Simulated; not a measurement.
# Ge2ThRu2, HSE06: a self-consistent calculation at fixed positions

Program: an electronic-structure code (development build), plane waves with its own PAW datasets. The cell matches entry 1539361 of the Crystallography Open Database, at 1.016 times its volume per atom.

## Input

Lengths are in Å, energies in eV and positions fractional. Keys for the starting density, mixing and convergence are left out.

```yaml
crystal:
  lattice:
    - [0.0, 4.286071, 0.0]
    - [4.286071, 0.0, 0.0]
    - [2.143035, 2.143035, -4.99673]
  atoms:
    - { symbol: Ge, position: [0.375, 0.375, 0.25] }
    - { symbol: Ge, position: [0.625, 0.625, 0.75] }
    - { symbol: Th, position: [0.0, 0.0, 0.0] }
    - { symbol: Ru, position: [0.75, 0.25, 0.5] }
    - { symbol: Ru, position: [0.25, 0.75, 0.5] }
kpoints:
  mp_grid: { grid: [3, 3, 2], shift: [0, 0, 0] }
magnetization:
  spin_polarized: false
scf:
  occupations: { method: fermi_dirac }
hamiltonian:
  pseudopotentials: { kind: paw }
  xc: hse06
basis:
  ecutwfc: 420
```

## Result

The hybrid ran on the mesh above. Its free energy and density were then corrected to a 5×5×4 mesh, by adding the change that a PBE run showed between the two meshes.

- Free energy: -33592.5445 eV per cell, -6718.5089 eV per atom (its zero depends on the PAW datasets)
- Valence electrons: 72
- k-points at the start of the run: 8
- Spin: not polarised

Electrons near each atom are the smooth valence density's integral over a sphere (radii in Å: Ge 1.40, Th 1.40, Ru 1.40). The spheres may overlap, only waves up to 11 Å⁻¹ are summed, and the values aren't ionic charges.

| Atom | Electrons |
|---|---|
| Ge 1 | 13.45 |
| Ge 2 | 13.45 |
| Th 3 | 8.39 |
| Ru 4 | 15.38 |
| Ru 5 | 15.38 |

Long-wave Fourier components of the smooth valence density, as its integral over the cell times exp(-iG·r), in electrons:

| h k l | d, Å | Re | Im |
|---|---|---|---|
| 0 0 1 | 4.997 | -18.9 | 0.00 |
| 0 1 0 | 3.939 | -9.72 | 0.00 |
| 0 1 1 | 3.939 | -9.72 | 0.00 |
| 1 0 0 | 3.939 | -9.72 | 0.00 |
| 1 0 1 | 3.939 | -9.72 | 0.00 |
| 1 1 1 | 3.031 | 3.64 | 0.00 |
| 1 -1 0 | 3.031 | 3.65 | 0.00 |
| 0 1 2 | 2.630 | 15.3 | 0.00 |
| 0 1 -1 | 2.630 | 15.3 | 0.00 |
| 1 0 2 | 2.630 | 15.3 | 0.00 |
| 1 0 -1 | 2.630 | 15.3 | 0.00 |
| 1 1 0 | 2.591 | 19.2 | 0.00 |
| 1 -1 1 | 2.591 | 19.2 | 0.00 |
| 1 -1 -1 | 2.591 | 19.2 | 0.00 |

This state isn't known to be the ground state.
